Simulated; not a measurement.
# As4Hf2, r2SCAN: a self-consistent calculation at fixed positions

Program: an electronic-structure code (development build), plane waves with its own PAW datasets. The cell is a known structure type with other elements put in, then strained and with its atoms displaced. It was generated, and needn't be a real material.

## Input

Lengths are in Å, energies in eV and positions fractional. Keys for the starting density, mixing and convergence are left out.

```yaml
crystal:
  lattice:
    - [3.782699, 0.055534, 0.031523]
    - [0.055534, 3.392385, -0.080326]
    - [0.070052, -0.178503, 8.010969]
  atoms:
    - { symbol: As, position: [0.997225, 0.421108, 0.604781] }
    - { symbol: As, position: [0.563696, 0.921237, 0.384159] }
    - { symbol: As, position: [0.975231, 0.039219, 0.001279] }
    - { symbol: As, position: [0.547869, 0.537553, 0.981621] }
    - { symbol: Hf, position: [0.041454, 0.428886, 0.253375] }
    - { symbol: Hf, position: [0.49656, 0.075177, 0.743213] }
kpoints:
  mp_grid: { grid: [5, 5, 3], shift: [0.5, 0.0, 0.5] }
magnetization:
  spin_polarized: false
scf:
  occupations: { method: fermi_dirac }
  lower_state_search: "off"
hamiltonian:
  pseudopotentials: { kind: paw }
  xc: r2scan
basis:
  ecutwfc: 500
```

## Result

- Free energy: -50926.4133 eV per cell, -8487.7356 eV per atom (its zero depends on the PAW datasets)
- Energy extrapolated to zero smearing: -50926.3876 eV per cell
- Valence electrons: 112
- k-points at the start of the run: 38
- Spin: not polarised

Electrons near each atom are the smooth valence density's integral over a sphere (radii in Å: As 1.40, Hf 1.40). The spheres may overlap, only waves up to 11 Å⁻¹ are summed, and the values aren't ionic charges.

| Atom | Electrons |
|---|---|
| As 1 | 14.39 |
| As 2 | 14.31 |
| As 3 | 14.74 |
| As 4 | 14.71 |
| Hf 5 | 24.22 |
| Hf 6 | 24.34 |

Long-wave Fourier components of the smooth valence density, as the integral over the cell of the density times exp(-iG·r), in electrons:

| h k l | d, Å | Re | Im |
|---|---|---|---|
| 0 0 1 | 8.004 | 4.74 | 0.74 |
| 0 0 2 | 4.002 | -13.2 | 1.94 |
| 1 0 0 | 3.781 | 0.60 | 4.29 |
| 1 0 1 | 3.443 | -2.37 | -23.4 |
| 1 0 -1 | 3.395 | 1.78 | 26.5 |
| 0 1 0 | 3.389 | -0.23 | -16.8 |
| 0 1 -1 | 3.174 | -6.38 | -18.6 |
| 0 1 1 | 3.070 | 6.51 | 19.4 |
| 1 0 2 | 2.773 | -1.59 | -8.99 |
| 1 0 -2 | 2.724 | 6.40 | 27.1 |
| 0 0 3 | 2.668 | 30.0 | 3.95 |
| 0 1 -2 | 2.647 | 8.84 | 1.40 |
| 1 1 0 | 2.564 | -29.2 | -6.84 |
| 0 1 2 | 2.529 | -9.89 | 24.4 |

This state isn't known to be the ground state.
